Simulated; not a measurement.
# GaNa3, r2SCANh: a self-consistent calculation at fixed positions

Program: an electronic-structure code (development build), plane waves with its own PAW datasets. The cell is a known structure type with other elements put in, at an estimated volume. It was generated, and needn't be a real material.

## Input

Lengths are in Å, energies in eV and positions fractional. Keys for the starting density, mixing and convergence are left out.

```yaml
crystal:
  lattice:
    - [0.0, 3.41121, 3.41121]
    - [3.41121, 0.0, 3.41121]
    - [3.41121, 3.41121, 0.0]
  atoms:
    - { symbol: Ga, position: [0.0, 0.0, 0.0] }
    - { symbol: Na, position: [0.5, 0.5, 0.5] }
    - { symbol: Na, position: [0.25, 0.25, 0.25] }
    - { symbol: Na, position: [0.75, 0.75, 0.75] }
kpoints:
  mp_grid: { grid: [3, 3, 3], shift: [0, 0, 0] }
magnetization:
  spin_polarized: false
scf:
  occupations: { method: gaussian, width: 0.0278 }
hamiltonian:
  pseudopotentials: { kind: paw }
  xc: r2scanh
basis:
  ecutwfc: 500
```

## Result

The hybrid ran on the mesh above. Its free energy and density were then corrected to a 5×5×5 mesh, by adding the change that an r2SCAN run showed between the two meshes.

- Free energy: -8254.5222 eV per cell, -2063.6306 eV per atom (its zero depends on the PAW datasets)
- Valence electrons: 40
- k-points at the start of the run: 4
- Spin: not polarised

Electrons near each atom are the smooth valence density's integral over a sphere (radii in Å: Ga 1.40, Na 1.40). The spheres may overlap, only waves up to 11 Å⁻¹ are summed, and the values aren't ionic charges.

| Atom | Electrons |
|---|---|
| Ga 1 | 11.93 |
| Na 2 | 8.34 |
| Na 3 | 8.40 |
| Na 4 | 8.40 |

Long-wave Fourier components of the smooth valence density, as its integral over the cell times exp(-iG·r), in electrons:

| h k l | d, Å | Re | Im |
|---|---|---|---|
| 0 1 0 | 3.939 | 3.09 | 0.00 |
| 1 0 0 | 3.939 | 3.09 | 0.00 |
| 0 0 1 | 3.939 | 3.09 | 0.00 |
| 1 1 1 | 3.939 | 3.09 | 0.00 |
| 0 1 1 | 3.411 | 2.70 | 0.00 |
| 1 0 1 | 3.411 | 2.70 | 0.00 |
| 1 1 0 | 3.411 | 2.70 | 0.00 |
| 0 1 -1 | 2.412 | 25.9 | 0.00 |
| 1 0 -1 | 2.412 | 25.9 | 0.00 |
| 1 2 1 | 2.412 | 25.9 | 0.00 |
| 1 -1 0 | 2.412 | 25.9 | 0.00 |
| 2 1 1 | 2.412 | 25.9 | 0.00 |
| 1 1 2 | 2.412 | 25.9 | 0.00 |
| 0 2 1 | 2.057 | 1.59 | 0.00 |

This state isn't known to be the ground state.
